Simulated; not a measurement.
# Sr2Ni4, PBE: a self-consistent calculation at fixed positions

Program: an electronic-structure code (development build), plane waves with its own PAW datasets. The cell is a known structure type with other elements put in, then strained and with its atoms displaced. It was generated, and needn't be a real material.

## Input

Lengths are in Å, energies in eV and positions fractional. Keys for the starting density, mixing and convergence are left out.

```yaml
crystal:
  lattice:
    - [-2.259463, 3.511795, 3.814638]
    - [4.429093, -0.029839, -0.024138]
    - [2.211918, 3.601814, -3.923651]
  atoms:
    - { symbol: Sr, position: [0.762687, 0.518075, 0.685602] }
    - { symbol: Sr, position: [0.175526, 0.295025, 0.382065] }
    - { symbol: Ni, position: [0.272015, 0.157522, 0.926142] }
    - { symbol: Ni, position: [0.689403, 0.222445, 0.299869] }
    - { symbol: Ni, position: [0.817971, 0.87275, 0.116642] }
    - { symbol: Ni, position: [0.428774, 0.884835, 0.668914] }
kpoints:
  mp_grid: { grid: [4, 5, 4], shift: [0.0, 0.0, 0.0] }
magnetization:
  spin_polarized: false
scf:
  occupations: { method: fermi_dirac }
  lower_state_search: "off"
hamiltonian:
  pseudopotentials: { kind: paw }
  xc: pbe
basis:
  ecutwfc: 420
```

## Result

- Free energy: -30444.6351 eV per cell, -5074.1059 eV per atom (its zero depends on the PAW datasets)
- Energy extrapolated to zero smearing: -30444.4971 eV per cell
- Valence electrons: 92
- k-points at the start of the run: 42
- Spin: not polarised

Electrons near each atom are the smooth valence density's integral over a sphere (radii in Å: Sr 1.40, Ni 1.38). The spheres may overlap, only waves up to 11 Å⁻¹ are summed, and the values aren't ionic charges.

| Atom | Electrons |
|---|---|
| Sr 1 | 8.20 |
| Sr 2 | 8.29 |
| Ni 3 | 17.25 |
| Ni 4 | 17.54 |
| Ni 5 | 17.39 |
| Ni 6 | 17.46 |

Long-wave Fourier components of the smooth valence density, as its integral over the cell times exp(-iG·r), in electrons:

| h k l | d, Å | Re | Im |
|---|---|---|---|
| 0 0 1 | 5.310 | 5.29 | -3.08 |
| 1 0 0 | 5.149 | -12.3 | 7.51 |
| 1 -1 -1 | 3.859 | 19.5 | -0.98 |
| 1 0 -1 | 3.856 | -16.8 | 10.4 |
| 0 1 0 | 3.822 | 25.1 | -11.7 |
| 1 -1 0 | 3.782 | 0.76 | -5.68 |
| 0 1 1 | 3.736 | -1.97 | 0.23 |
| 1 0 1 | 3.555 | 34.3 | -15.4 |
| 1 -1 -2 | 2.718 | 13.9 | -3.00 |
| 0 1 -1 | 2.709 | 21.5 | -0.83 |
| 2 -1 -1 | 2.691 | -20.1 | 4.94 |
| 0 0 2 | 2.655 | -10.5 | -4.74 |
| 1 1 0 | 2.649 | -14.9 | -3.19 |
| 1 -1 1 | 2.639 | 31.7 | -9.97 |

This state isn't known to be the ground state.
